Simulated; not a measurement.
# Pb4Mg4Ba2, a composed functional: a self-consistent calculation at fixed positions

Program: an electronic-structure code (development build), plane waves with its own PAW datasets. The cell is strained, with displaced atoms. It was generated, and needn't be a real material.

## Input

Lengths are in Å, energies in eV and positions fractional. Keys for the starting density, mixing and convergence are left out.

```yaml
crystal:
  lattice:
    - [4.900101, -0.009222, 0.024811]
    - [-0.009222, 4.707736, -0.042688]
    - [0.060093, -0.10339, 12.022078]
  atoms:
    - { symbol: Pb, position: [0.988943, 0.521339, 0.868139] }
    - { symbol: Pb, position: [0.493347, 0.987311, 0.130005] }
    - { symbol: Mg, position: [0.990488, 0.009643, 0.00556] }
    - { symbol: Mg, position: [0.506201, 0.494928, 0.000637] }
    - { symbol: Mg, position: [0.994516, 0.498886, 0.622237] }
    - { symbol: Mg, position: [0.512001, 0.006825, 0.371872] }
    - { symbol: Ba, position: [0.984811, 0.492099, 0.252073] }
    - { symbol: Ba, position: [0.493882, 0.992243, 0.744285] }
    - { symbol: Pb, position: [0.012453, 0.992272, 0.49806] }
    - { symbol: Pb, position: [0.489797, 0.499935, 0.500933] }
kpoints:
  mp_grid: { grid: [4, 4, 2], shift: [0.5, 0.5, 0.0] }
magnetization:
  spin_polarized: false
scf:
  occupations: { method: fermi_dirac }
  lower_state_search: "off"
hamiltonian:
  pseudopotentials: { kind: paw }
  xc: { exchange: rpbe, correlation: lda }
basis:
  ecutwfc: 420
```

## Result

- Free energy: -67878.8119 eV per cell, -6787.8812 eV per atom (its zero depends on the PAW datasets)
- Energy extrapolated to zero smearing: -67878.7576 eV per cell
- Valence electrons: 116
- k-points at the start of the run: 16
- Spin: not polarised

Electrons near each atom are the smooth valence density's integral over a sphere (radii in Å: Pb 1.40, Mg 1.40, Ba 1.40). The spheres may overlap, only waves up to 11 Å⁻¹ are summed, and the values aren't ionic charges.

| Atom | Electrons |
|---|---|
| Pb 1 | 12.29 |
| Pb 2 | 12.32 |
| Mg 3 | 8.97 |
| Mg 4 | 8.98 |
| Mg 5 | 9.06 |
| Mg 6 | 9.05 |
| Ba 7 | 7.41 |
| Ba 8 | 7.41 |
| Pb 9 | 12.27 |
| Pb 10 | 12.27 |

Long-wave Fourier components of the smooth valence density, as its integral over the cell times exp(-iG·r), in electrons:

| h k l | d, Å | Re | Im |
|---|---|---|---|
| 0 0 1 | 12.020 | -3.27 | -0.61 |
| 0 0 2 | 6.010 | 24.9 | -0.89 |
| 1 0 0 | 4.900 | -0.04 | 0.90 |
| 0 1 0 | 4.707 | 0.03 | 1.60 |
| 1 0 1 | 4.553 | 0.00 | 16.8 |
| 1 0 -1 | 4.522 | -0.40 | -13.1 |
| 0 1 -1 | 4.410 | 1.43 | 16.2 |
| 0 1 1 | 4.357 | -0.99 | -15.2 |
| 0 0 3 | 4.007 | -6.60 | -0.72 |
| 1 0 2 | 3.817 | -1.02 | 2.65 |
| 1 0 -2 | 3.779 | 1.68 | -4.28 |
| 0 1 -2 | 3.738 | -0.16 | 3.08 |
| 0 1 2 | 3.675 | -0.63 | -3.74 |
| 1 -1 0 | 3.401 | -8.25 | -1.68 |

This state isn't known to be the ground state.
